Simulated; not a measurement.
# Zn2Mn4O8, PBE +U: a self-consistent calculation at fixed positions

Program: an electronic-structure code (development build), plane waves with its own PAW datasets. The cell matches entry 9012842 of the Crystallography Open Database, at 1.011 times its volume per atom.

## Input

Lengths are in Å, energies in eV and positions fractional. Keys for the starting density, mixing and convergence are left out.

```yaml
crystal:
  lattice:
    - [-2.87169777, 2.87169777, 4.63526749]
    - [2.87169777, -2.87169777, 4.63526749]
    - [2.87169777, 2.87169777, -4.63526749]
  atoms:
    - { symbol: Zn, position: [0.0, 0.0, 0.0], spin: 0.0 }
    - { symbol: Zn, position: [0.75, 0.25, 0.5], spin: 0.0 }
    - { symbol: Mn, position: [0.875, 0.625, 0.25], spin: 4.5 }
    - { symbol: Mn, position: [0.375, 0.625, 0.25], spin: 4.5 }
    - { symbol: Mn, position: [0.375, 0.625, 0.75], spin: -4.5 }
    - { symbol: Mn, position: [0.375, 0.125, 0.75], spin: -4.5 }
    - { symbol: O, position: [0.613, 0.386, 0.227], spin: 0.0 }
    - { symbol: O, position: [0.136, 0.409, 0.273], spin: 0.0 }
    - { symbol: O, position: [0.159, 0.386, 0.773], spin: 0.0 }
    - { symbol: O, position: [0.136, 0.863, 0.727], spin: 0.0 }
    - { symbol: O, position: [0.137, 0.864, 0.273], spin: 0.0 }
    - { symbol: O, position: [0.614, 0.387, 0.773], spin: 0.0 }
    - { symbol: O, position: [0.591, 0.864, 0.727], spin: 0.0 }
    - { symbol: O, position: [0.614, 0.841, 0.227], spin: 0.0 }
kpoints:
  mp_grid: { grid: [4, 4, 5], shift: [0.0, 0.0, 0.0] }
magnetization:
  spin_polarized: true
scf:
  occupations: { method: fermi_dirac }
hamiltonian:
  pseudopotentials: { kind: paw }
  xc: pbe
  hubbard:
    projectors: all-electron-ortho-atomic
    sites: [{ species: Mn, l: d, u_eff: 3.09 }]
total_charge: -1
basis:
  ecutwfc: 420
```

## Result

- Free energy: -26759.1347 eV per cell, -1911.3668 eV per atom (its zero depends on the PAW datasets)
- Energy extrapolated to zero smearing: -26759.0735 eV per cell
- Valence electrons: 133
- k-points at the start of the run: 42
- Spin: collinear
- Total spin moment of the cell: about 0.0 μB

Electrons near each atom are the smooth valence density's integral over a sphere (radii in Å: Zn 1.40, Mn 1.40, O 0.95). The spheres may overlap, only waves up to 11 Å⁻¹ are summed, and the values aren't ionic charges. The spin moments are the program's own, from other spheres that don't overlap.

| Atom | Electrons | Spin moment, μB |
|---|---|---|
| Zn 1 | 11.62 | 0.00 |
| Zn 2 | 11.62 | 0.00 |
| Mn 3 | 15.10 | 3.46 |
| Mn 4 | 15.10 | 3.46 |
| Mn 5 | 15.10 | -3.46 |
| Mn 6 | 15.10 | -3.46 |
| O 7 | 5.77 | 0.04 |
| O 8 | 5.77 | 0.04 |
| O 9 | 5.77 | -0.04 |
| O 10 | 5.77 | -0.04 |
| O 11 | 5.77 | 0.04 |
| O 12 | 5.77 | -0.04 |
| O 13 | 5.77 | -0.04 |
| O 14 | 5.77 | 0.04 |

Long-wave Fourier components of the smooth valence density, as its integral over the cell times exp(-iG·r), in electrons:

| h k l | d, Å | Re | Im |
|---|---|---|---|
| 0 1 0 | 4.882 | -11.0 | 11.0 |
| 0 1 -1 | 4.882 | -11.0 | -11.0 |
| 1 0 0 | 4.882 | -11.0 | -11.0 |
| 1 0 -1 | 4.882 | -11.0 | 11.0 |
| 0 2 -1 | 3.055 | 17.6 | 0.00 |
| 1 1 0 | 3.055 | 17.6 | 0.00 |
| 1 1 -2 | 3.055 | 17.6 | 0.00 |
| 2 0 -1 | 3.055 | 17.6 | 0.00 |
| 1 -1 1 | 2.872 | 17.1 | 0.00 |
| 1 -1 -1 | 2.872 | 17.1 | 0.00 |
| 1 2 -2 | 2.721 | 20.9 | -20.9 |
| 1 2 -1 | 2.721 | 20.9 | 20.9 |
| 2 1 -1 | 2.721 | 20.9 | -20.9 |
| 2 1 -2 | 2.721 | 20.9 | 20.9 |

This state isn't known to be the ground state.
